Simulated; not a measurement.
# Y2As4Cu2Au, a composed functional: a self-consistent calculation at fixed positions

Program: an electronic-structure code (development build), plane waves with its own PAW datasets. The cell is a crystal's, with a point defect. It was generated, and needn't be a real material.

## Input

Lengths are in Å, energies in eV and positions fractional. Keys for the starting density, mixing and convergence are left out.

```yaml
crystal:
  lattice:
    - [4.029379, 0.069039, -0.007357]
    - [0.069039, 3.971741, 0.007757]
    - [-0.018698, 0.019714, 9.822664]
  atoms:
    - { symbol: "Y", position: [0.233553, 0.299472, 0.249129] }
    - { symbol: "Y", position: [0.74404, 0.782179, 0.757494] }
    - { symbol: As, position: [0.756105, 0.299988, 0.00325] }
    - { symbol: As, position: [0.210695, 0.728528, 0.003771] }
    - { symbol: As, position: [0.754887, 0.773784, 0.339538] }
    - { symbol: As, position: [0.263831, 0.262427, 0.654501] }
    - { symbol: Cu, position: [0.760468, 0.239461, 0.501242] }
    - { symbol: Cu, position: [0.255786, 0.772811, 0.506089] }
    - { symbol: Au, position: [0.2115, 0.31313, 0.875127] }
kpoints:
  mp_grid: { grid: [5, 5, 2], shift: [0.5, 0.5, 0.5] }
magnetization:
  spin_polarized: false
scf:
  occupations: { method: fermi_dirac }
  lower_state_search: "off"
hamiltonian:
  pseudopotentials: { kind: paw }
  xc: { exchange: r2scan, correlation: pbe }
basis:
  ecutwfc: 500
```

## Result

- Free energy: -53599.3733 eV per cell, -5955.4859 eV per atom (its zero depends on the PAW datasets)
- Energy extrapolated to zero smearing: -53599.3545 eV per cell
- Valence electrons: 139
- k-points at the start of the run: 25
- Spin: not polarised

Electrons near each atom are the smooth valence density's integral over a sphere (radii in Å: Y 1.40, As 1.40, Cu 1.40, Au 1.40). The spheres may overlap, only waves up to 11 Å⁻¹ are summed, and the values aren't ionic charges.

| Atom | Electrons |
|---|---|
| Y 1 | 8.83 |
| Y 2 | 8.95 |
| As 3 | 14.59 |
| As 4 | 14.89 |
| As 5 | 14.35 |
| As 6 | 14.82 |
| Cu 7 | 18.63 |
| Cu 8 | 18.63 |
| Au 9 | 18.99 |

Long-wave Fourier components of the smooth valence density, as its integral over the cell times exp(-iG·r), in electrons:

| h k l | d, Å | Re | Im |
|---|---|---|---|
| 0 0 1 | 9.823 | -10.7 | 12.6 |
| 0 0 2 | 4.911 | 33.5 | 13.2 |
| 1 0 0 | 4.027 | 7.05 | -13.3 |
| 0 1 0 | 3.970 | -7.17 | -12.5 |
| 1 0 -1 | 3.732 | -10.6 | -8.58 |
| 1 0 1 | 3.721 | 21.5 | -8.19 |
| 0 1 1 | 3.686 | 2.59 | -9.95 |
| 0 1 -1 | 3.675 | -27.4 | -5.13 |
| 0 0 3 | 3.274 | 2.23 | 10.8 |
| 1 0 -2 | 3.120 | 11.9 | -4.32 |
| 1 0 2 | 3.108 | -5.59 | 3.50 |
| 0 1 2 | 3.094 | -8.46 | -2.94 |
| 0 1 -2 | 3.081 | 6.04 | 1.82 |
| 1 1 0 | 2.877 | 6.56 | 4.71 |

This state isn't known to be the ground state.
